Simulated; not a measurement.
# MgI2, LDA: a self-consistent calculation at fixed positions

Program: an electronic-structure code (development build), plane waves with its own PAW datasets. The cell matches entry 2013551 of the Crystallography Open Database, at 0.997 times its volume per atom.

## Input

Lengths are in Å, energies in eV and positions fractional. Keys for the starting density, mixing and convergence are left out.

```yaml
crystal:
  lattice:
    - [4.149305, 0.0, 0.0]
    - [-2.074653, 3.593404, 0.0]
    - [0.0, 0.0, 6.85474]
  atoms:
    - { symbol: Mg, position: [0.0, 0.0, 0.0] }
    - { symbol: I, position: [0.3333, 0.6667, 0.75763] }
    - { symbol: I, position: [0.6667, 0.3333, 0.24237] }
kpoints:
  mp_grid: { grid: [5, 5, 3], shift: [0.0, 0.0, 0.0] }
magnetization:
  spin_polarized: false
scf:
  occupations: { method: fermi_dirac }
  lower_state_search: "off"
hamiltonian:
  pseudopotentials: { kind: paw }
  xc: lda
basis:
  ecutwfc: 420
```

## Result

- Free energy: -16616.5112 eV per cell, -5538.8371 eV per atom (its zero depends on the PAW datasets)
- Energy extrapolated to zero smearing: -16616.5112 eV per cell
- Valence electrons: 44
- k-points at the start of the run: 24
- Spin: not polarised

Electrons near each atom are the smooth valence density's integral over a sphere (radii in Å: Mg 1.40, I 1.40). The spheres may overlap, only waves up to 11 Å⁻¹ are summed, and the values aren't ionic charges.

| Atom | Electrons |
|---|---|
| Mg 1 | 8.83 |
| I 2 | 15.13 |
| I 3 | 15.13 |

Long-wave Fourier components of the smooth valence density, as its integral over the cell times exp(-iG·r), in electrons:

| h k l | d, Å | Re | Im |
|---|---|---|---|
| 0 0 1 | 6.855 | 10.5 | 0.00 |
| 1 -1 0 | 3.593 | -4.09 | 0.00 |
| 1 0 0 | 3.593 | -4.08 | 0.00 |
| 0 1 0 | 3.593 | -4.08 | 0.00 |
| 0 0 2 | 3.427 | -14.9 | 0.00 |
| 1 -1 1 | 3.183 | -11.7 | 0.00 |
| 1 -1 -1 | 3.183 | 25.1 | 0.00 |
| 1 0 1 | 3.183 | 25.1 | 0.00 |
| 1 0 -1 | 3.183 | -11.8 | 0.00 |
| 0 1 1 | 3.183 | -11.8 | 0.00 |
| 0 1 -1 | 3.183 | 25.1 | 0.00 |
| 1 -1 2 | 2.480 | 13.3 | 0.00 |
| 1 -1 -2 | 2.480 | 16.3 | 0.00 |
| 0 1 2 | 2.480 | 13.3 | 0.00 |

This state isn't known to be the ground state.
